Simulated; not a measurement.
# PbMnO3, LDA: a self-consistent calculation at fixed positions

Program: an electronic-structure code (development build), plane waves with its own PAW datasets. The cell is a known structure type with other elements put in, at an estimated volume. It was generated, and needn't be a real material.

## Input

Lengths are in Å, energies in eV and positions fractional. Keys for the starting density, mixing and convergence are left out.

```yaml
crystal:
  lattice:
    - [3.9636021, 0.0, 0.0]
    - [0.0, 3.9636021, 0.0]
    - [0.0, 0.0, 4.02962346]
  atoms:
    - { symbol: Pb, position: [0.0, 0.0, 0.0] }
    - { symbol: Mn, position: [0.5, 0.5, 0.523] }
    - { symbol: O, position: [0.5, 0.5, 0.061] }
    - { symbol: O, position: [0.5, 0.0, 0.563] }
    - { symbol: O, position: [0.0, 0.5, 0.563] }
kpoints:
  mp_grid: { grid: [5, 5, 5], shift: [0.5, 0.5, 0.0] }
magnetization:
  spin_polarized: false
scf:
  occupations: { method: fermi_dirac }
  lower_state_search: "off"
hamiltonian:
  pseudopotentials: { kind: paw }
  xc: lda
basis:
  ecutwfc: 420
```

## Result

- Free energy: -17107.5175 eV per cell, -3421.5035 eV per atom (its zero depends on the PAW datasets)
- Energy extrapolated to zero smearing: -17107.4177 eV per cell
- Valence electrons: 47
- k-points at the start of the run: 18
- Spin: not polarised

Electrons near each atom are the smooth valence density's integral over a sphere (radii in Å: Pb 1.40, Mn 1.40, O 0.95). The spheres may overlap, only waves up to 11 Å⁻¹ are summed, and the values aren't ionic charges.

| Atom | Electrons |
|---|---|
| Pb 1 | 11.75 |
| Mn 2 | 15.16 |
| O 3 | 5.55 |
| O 4 | 5.55 |
| O 5 | 5.55 |

Long-wave Fourier components of the smooth valence density, as the integral over the cell of the density times exp(-iG·r), in electrons:

| h k l | d, Å | Re | Im |
|---|---|---|---|
| 0 0 1 | 4.030 | -6.94 | 3.70 |
| 0 1 0 | 3.964 | -7.46 | 0.00 |
| 1 0 0 | 3.964 | -7.46 | 0.00 |
| 0 1 1 | 2.826 | 12.8 | 0.19 |
| 0 1 -1 | 2.826 | 12.8 | -0.19 |
| 1 0 1 | 2.826 | 12.8 | 0.19 |
| 1 0 -1 | 2.826 | 12.8 | -0.19 |
| 1 1 0 | 2.803 | 12.5 | 0.00 |
| 1 -1 0 | 2.803 | 12.5 | 0.00 |
| 1 1 1 | 2.301 | 6.78 | -2.87 |
| 1 1 -1 | 2.301 | 6.78 | 2.87 |
| 1 -1 1 | 2.301 | 6.78 | -2.87 |
| 1 -1 -1 | 2.301 | 6.78 | 2.87 |
| 0 0 2 | 2.015 | 17.9 | -8.47 |

This state isn't known to be the ground state. Spin polarisation was switched off, and a magnetic state may lie much lower.
